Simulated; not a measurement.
# TmV5, PBE: a self-consistent calculation at fixed positions

Program: an electronic-structure code (development build), plane waves with its own PAW datasets. The cell is a known structure type with other elements put in, at an estimated volume. It was generated, and needn't be a real material.

## Input

Lengths are in Å, energies in eV and positions fractional. Keys for the starting density, mixing and convergence are left out.

```yaml
crystal:
  lattice:
    - [2.57191091, 4.45467817, 0.0]
    - [-2.57191091, 4.45467817, 0.0]
    - [0.0, 0.0, 4.09176316]
  atoms:
    - { symbol: Tm, position: [0.0, 0.0, 0.0] }
    - { symbol: V, position: [0.3333, 0.3334, 0.0] }
    - { symbol: V, position: [0.6666, 0.6667, 0.0] }
    - { symbol: V, position: [0.5, 0.5, 0.5] }
    - { symbol: V, position: [0.5, 0.0, 0.5] }
    - { symbol: V, position: [0.0, 0.5, 0.5] }
kpoints:
  mp_grid: { grid: [4, 4, 5], shift: [0.0, 0.0, 0.0] }
magnetization:
  spin_polarized: true
scf:
  occupations: { method: fermi_dirac, width: 0.064 }
hamiltonian:
  pseudopotentials: { kind: paw }
  xc: pbe
basis:
  ecutwfc: 420
```

## Result

- Free energy: -27471.4782 eV per cell, -4578.5797 eV per atom (its zero depends on the PAW datasets)
- Energy extrapolated to zero smearing: -27471.3616 eV per cell
- Valence electrons: 88
- k-points at the start of the run: 42 (the crystal's symmetry wasn't imposed)
- Spin: collinear
- Total spin moment of the cell: about 1.7 μB

Electrons near each atom are the smooth valence density's integral over a sphere (radii in Å: Tm 1.40, V 1.40). The spheres may overlap, only waves up to 11 Å⁻¹ are summed, and the values aren't ionic charges. The spin moments are the program's own, from other spheres that don't overlap.

| Atom | Electrons | Spin moment, μB |
|---|---|---|
| Tm 1 | 20.93 | 1.55 |
| V 2 | 12.56 | 0.06 |
| V 3 | 12.56 | 0.06 |
| V 4 | 12.60 | -0.01 |
| V 5 | 12.60 | 0.04 |
| V 6 | 12.60 | 0.04 |

Long-wave Fourier components of the smooth valence density, as its integral over the cell times exp(-iG·r), in electrons:

| h k l | d, Å | Re | Im |
|---|---|---|---|
| 0 1 0 | 4.455 | -2.05 | 0.00 |
| 1 0 0 | 4.455 | -2.05 | 0.00 |
| 1 1 0 | 4.455 | -2.05 | 0.00 |
| 0 0 1 | 4.092 | 8.24 | 0.00 |
| 0 1 1 | 3.014 | 15.8 | 0.00 |
| 0 1 -1 | 3.014 | 15.8 | 0.00 |
| 1 0 1 | 3.014 | 15.8 | 0.00 |
| 1 0 -1 | 3.014 | 15.8 | 0.00 |
| 1 1 1 | 3.014 | 15.8 | 0.00 |
| 1 1 -1 | 3.014 | 15.8 | 0.00 |
| 1 -1 0 | 2.572 | 21.7 | 0.01 |
| 1 2 0 | 2.572 | 21.7 | 0.00 |
| 2 1 0 | 2.572 | 21.7 | 0.00 |
| 0 2 0 | 2.227 | 25.5 | 0.00 |

This state isn't known to be the ground state. An open f shell has many self-consistent states, and a run often ends in a higher one.
